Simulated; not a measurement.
# S8Cu4La4, r2SCAN: a self-consistent calculation at fixed positions

Program: an electronic-structure code (development build), plane waves with its own PAW datasets. The cell matches entry 2107253 of the Crystallography Open Database, at 1.030 times its volume per atom.

## Input

Lengths are in Å, energies in eV and positions fractional. Keys for the starting density, mixing and convergence are left out.

```yaml
crystal:
  lattice:
    - [4.241188, 0.0, 5.20042]
    - [0.0, 7.396341, 0.0]
    - [-4.693996, 0.0, 5.20042]
  atoms:
    - { symbol: S, position: [0.5877, 0.228, 0.9981] }
    - { symbol: S, position: [0.4123, 0.728, 0.5019] }
    - { symbol: S, position: [0.4123, 0.772, 0.0019] }
    - { symbol: S, position: [0.5877, 0.272, 0.4981] }
    - { symbol: S, position: [0.0858, 0.3822, 0.2204] }
    - { symbol: S, position: [0.9142, 0.8822, 0.2796] }
    - { symbol: S, position: [0.9142, 0.6178, 0.7796] }
    - { symbol: S, position: [0.0858, 0.1178, 0.7204] }
    - { symbol: Cu, position: [0.91, 0.1523, 0.0695] }
    - { symbol: Cu, position: [0.09, 0.6523, 0.4305] }
    - { symbol: Cu, position: [0.09, 0.8477, 0.9305] }
    - { symbol: Cu, position: [0.91, 0.3477, 0.5695] }
    - { symbol: La, position: [0.307, 0.0546, 0.3024] }
    - { symbol: La, position: [0.693, 0.5546, 0.1976] }
    - { symbol: La, position: [0.693, 0.9454, 0.6976] }
    - { symbol: La, position: [0.307, 0.4454, 0.8024] }
kpoints:
  mp_grid: { grid: [3, 3, 3], shift: [0.5, 0.5, 0.5] }
magnetization:
  spin_polarized: false
scf:
  occupations: { method: fermi_dirac, width: 0.0299 }
  lower_state_search: "off"
hamiltonian:
  pseudopotentials: { kind: paw }
  xc: r2scan
basis:
  ecutwfc: 500
```

## Result

- Free energy: -58857.0912 eV per cell, -3678.5682 eV per atom (its zero depends on the PAW datasets)
- Energy extrapolated to zero smearing: -58857.0912 eV per cell
- Valence electrons: 168
- k-points at the start of the run: 10
- Spin: not polarised

Electrons near each atom are the smooth valence density's integral over a sphere (radii in Å: S 1.32, Cu 1.40, La 1.40). The spheres may overlap, only waves up to 11 Å⁻¹ are summed, and the values aren't ionic charges.

| Atom | Electrons |
|---|---|
| S 1 | 5.45 |
| S 2 | 5.45 |
| S 3 | 5.45 |
| S 4 | 5.45 |
| S 5 | 5.42 |
| S 6 | 5.42 |
| S 7 | 5.42 |
| S 8 | 5.42 |
| Cu 9 | 18.50 |
| Cu 10 | 18.50 |
| Cu 11 | 18.50 |
| Cu 12 | 18.50 |
| La 13 | 8.11 |
| La 14 | 8.11 |
| La 15 | 8.11 |
| La 16 | 8.11 |

Long-wave Fourier components of the smooth valence density, as its integral over the cell times exp(-iG·r), in electrons:

| h k l | d, Å | Re | Im |
|---|---|---|---|
| 1 0 0 | 6.633 | 48.3 | 0.00 |
| 0 1 1 | 5.055 | 26.9 | 0.00 |
| 0 1 -1 | 5.055 | 26.9 | 0.00 |
| 1 1 0 | 4.938 | 24.1 | 0.00 |
| 1 -1 0 | 4.938 | -24.1 | 0.00 |
| 1 1 1 | 4.254 | 21.5 | 0.00 |
| 1 -1 1 | 4.254 | 21.5 | 0.00 |
| 1 1 -1 | 3.821 | 31.7 | 0.00 |
| 1 -1 -1 | 3.821 | 31.7 | 0.00 |
| 0 2 0 | 3.698 | -17.4 | 0.00 |
| 0 0 2 | 3.462 | 25.0 | 0.00 |
| 2 0 0 | 3.316 | 23.5 | 0.00 |
| 1 0 2 | 3.280 | 50.3 | 0.00 |
| 0 2 1 | 3.262 | -23.0 | 0.00 |

This state isn't known to be the ground state.
